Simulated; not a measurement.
# Fe3As3Mn3, a composed functional +U: a self-consistent calculation at fixed positions

Program: an electronic-structure code (development build), plane waves with its own PAW datasets. The cell is strained, with displaced atoms. It was generated, and needn't be a real material.

## Input

Lengths are in Å, energies in eV and positions fractional. Keys for the starting density, mixing and convergence are left out.

```yaml
crystal:
  lattice:
    - [6.188334, 0.032682, 0.10118]
    - [-3.065864, 5.29137, -0.004688]
    - [0.057254, 0.029992, 3.542878]
  atoms:
    - { symbol: Fe, position: [0.261783, 0.974102, 0.979056] }
    - { symbol: Fe, position: [0.733901, 0.772066, 0.986667] }
    - { symbol: Fe, position: [0.981149, 0.217313, 0.008743] }
    - { symbol: As, position: [0.323972, 0.639544, 0.953317] }
    - { symbol: As, position: [0.678396, 0.289087, 0.987648] }
    - { symbol: As, position: [0.980304, 0.977979, 0.49035] }
    - { symbol: Mn, position: [0.583581, 0.024221, 0.454484] }
    - { symbol: Mn, position: [0.412582, 0.41405, 0.463128] }
    - { symbol: Mn, position: [0.942031, 0.54417, 0.458165] }
kpoints:
  mp_grid: { grid: [4, 4, 5], shift: [0.0, 0.5, 0.0] }
magnetization:
  spin_polarized: false
scf:
  occupations: { method: fermi_dirac }
  lower_state_search: "off"
hamiltonian:
  pseudopotentials: { kind: paw }
  xc: { exchange: r2scan, correlation: pbesol }
  hubbard:
    projectors: all-electron-ortho-atomic
    sites:
      - { species: Fe, l: d, u_eff: 4.49 }
      - { species: Mn, l: d, u_eff: 2.49 }
basis:
  ecutwfc: 500
```

## Result

- Free energy: -39778.5466 eV per cell, -4419.8385 eV per atom (its zero depends on the PAW datasets)
- Energy extrapolated to zero smearing: -39778.4965 eV per cell
- Valence electrons: 138
- k-points at the start of the run: 40
- Spin: not polarised

Electrons near each atom are the smooth valence density's integral over a sphere (radii in Å: Fe 1.40, As 1.40, Mn 1.40). The spheres may overlap, only waves up to 11 Å⁻¹ are summed, and the values aren't ionic charges.

| Atom | Electrons |
|---|---|
| Fe 1 | 16.04 |
| Fe 2 | 16.26 |
| Fe 3 | 16.56 |
| As 4 | 14.75 |
| As 5 | 15.07 |
| As 6 | 14.89 |
| Mn 7 | 14.94 |
| Mn 8 | 14.42 |
| Mn 9 | 14.58 |

Eigenvalues of the Hubbard occupation matrices (for one spin):

- Fe 1 3d: 0.21 0.48 0.90 0.93 0.95
- Fe 2 3d: 0.25 0.50 0.90 0.91 0.94
- Fe 3 3d: 0.31 0.60 0.82 0.90 0.93
- Mn 7 3d: 0.25 0.28 0.66 0.90 0.91
- Mn 8 3d: 0.17 0.22 0.66 0.93 0.96
- Mn 9 3d: 0.19 0.27 0.73 0.89 0.92

Long-wave Fourier components of the smooth valence density, as its integral over the cell times exp(-iG·r), in electrons:

| h k l | d, Å | Re | Im |
|---|---|---|---|
| 1 0 0 | 5.368 | 2.75 | 7.82 |
| 1 -1 0 | 5.321 | -0.14 | 4.21 |
| 0 1 0 | 5.307 | 9.36 | -3.53 |
| 0 0 1 | 3.541 | 14.9 | -3.48 |
| 2 -1 0 | 3.093 | 6.36 | -0.25 |
| 1 1 0 | 3.085 | 9.11 | -0.10 |
| 1 -2 0 | 3.058 | 3.66 | -12.6 |
| 1 0 1 | 3.007 | 2.38 | -3.87 |
| 1 -1 1 | 2.975 | -5.77 | 8.72 |
| 0 1 1 | 2.969 | 0.92 | 2.78 |
| 0 1 -1 | 2.923 | 9.17 | 1.61 |
| 1 -1 -1 | 2.922 | -4.01 | 7.20 |
| 1 0 -1 | 2.907 | -5.00 | -1.67 |
| 2 0 0 | 2.684 | 3.34 | 11.2 |

A later search on this cell and these settings reached a state 16 meV per atom lower, so the state above isn't the ground state.
